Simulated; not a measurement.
# BiSnCu2S4, PBE: a self-consistent calculation at fixed positions

Program: an electronic-structure code (development build), plane waves with its own PAW datasets. The cell is disordered. It was generated, and needn't be a real material.

## Input

Lengths are in Å, energies in eV and positions fractional. Keys for the starting density, mixing and convergence are left out.

```yaml
crystal:
  lattice:
    - [6.147919, -0.905609, -1.448091]
    - [-1.165161, 5.751051, 0.134655]
    - [-0.483855, 0.561064, 5.91106]
  atoms:
    - { symbol: Bi, position: [0.374738, 0.843468, 0.75992] }
    - { symbol: Sn, position: [0.817444, 0.637798, 0.753214] }
    - { symbol: Cu, position: [0.179469, 0.069193, 0.062554] }
    - { symbol: Cu, position: [0.821987, 0.161445, 0.603225] }
    - { symbol: S, position: [0.402191, 0.718734, 0.309225] }
    - { symbol: S, position: [0.557726, 0.477194, 0.091145] }
    - { symbol: S, position: [0.777196, 0.951604, 0.184517] }
    - { symbol: S, position: [0.985359, 0.607363, 0.356384] }
kpoints:
  mp_grid: { grid: [3, 3, 3], shift: [0.0, 0.0, 0.0] }
magnetization:
  spin_polarized: false
scf:
  occupations: { method: fermi_dirac }
  lower_state_search: "off"
hamiltonian:
  pseudopotentials: { kind: paw }
  xc: pbe
basis:
  ecutwfc: 420
```

## Result

- Free energy: -35274.6630 eV per cell, -4409.3329 eV per atom (its zero depends on the PAW datasets)
- Energy extrapolated to zero smearing: -35274.5835 eV per cell
- Valence electrons: 91
- k-points at the start of the run: 14
- Spin: not polarised

Electrons near each atom are the smooth valence density's integral over a sphere (radii in Å: Bi 1.40, Sn 1.40, Cu 1.40, S 1.32). The spheres may overlap, only waves up to 11 Å⁻¹ are summed, and the values aren't ionic charges.

| Atom | Electrons |
|---|---|
| Bi 1 | 12.64 |
| Sn 2 | 11.99 |
| Cu 3 | 18.02 |
| Cu 4 | 18.01 |
| S 5 | 5.05 |
| S 6 | 5.08 |
| S 7 | 5.07 |
| S 8 | 5.07 |

Long-wave Fourier components of the smooth valence density, as its integral over the cell times exp(-iG·r), in electrons:

| h k l | d, Å | Re | Im |
|---|---|---|---|
| 1 0 0 | 5.749 | 8.55 | 6.06 |
| 0 0 1 | 5.648 | 4.46 | 12.5 |
| 0 1 0 | 5.527 | 19.4 | 4.84 |
| 1 -1 0 | 4.805 | -1.48 | -1.35 |
| 1 0 -1 | 4.788 | 10.2 | -22.5 |
| 1 -1 -1 | 4.269 | 25.9 | -4.93 |
| 0 1 1 | 4.006 | 3.11 | 2.89 |
| 0 1 -1 | 3.897 | 11.5 | 2.18 |
| 1 0 1 | 3.545 | -16.7 | -21.6 |
| 1 1 0 | 3.478 | 11.0 | -23.0 |
| 1 -1 1 | 3.254 | 18.4 | -32.7 |
| 1 1 -1 | 3.197 | -14.4 | -16.5 |
| 2 -1 -1 | 3.043 | 16.0 | -16.9 |
| 2 -1 0 | 2.956 | -6.63 | -11.0 |

This state isn't known to be the ground state.
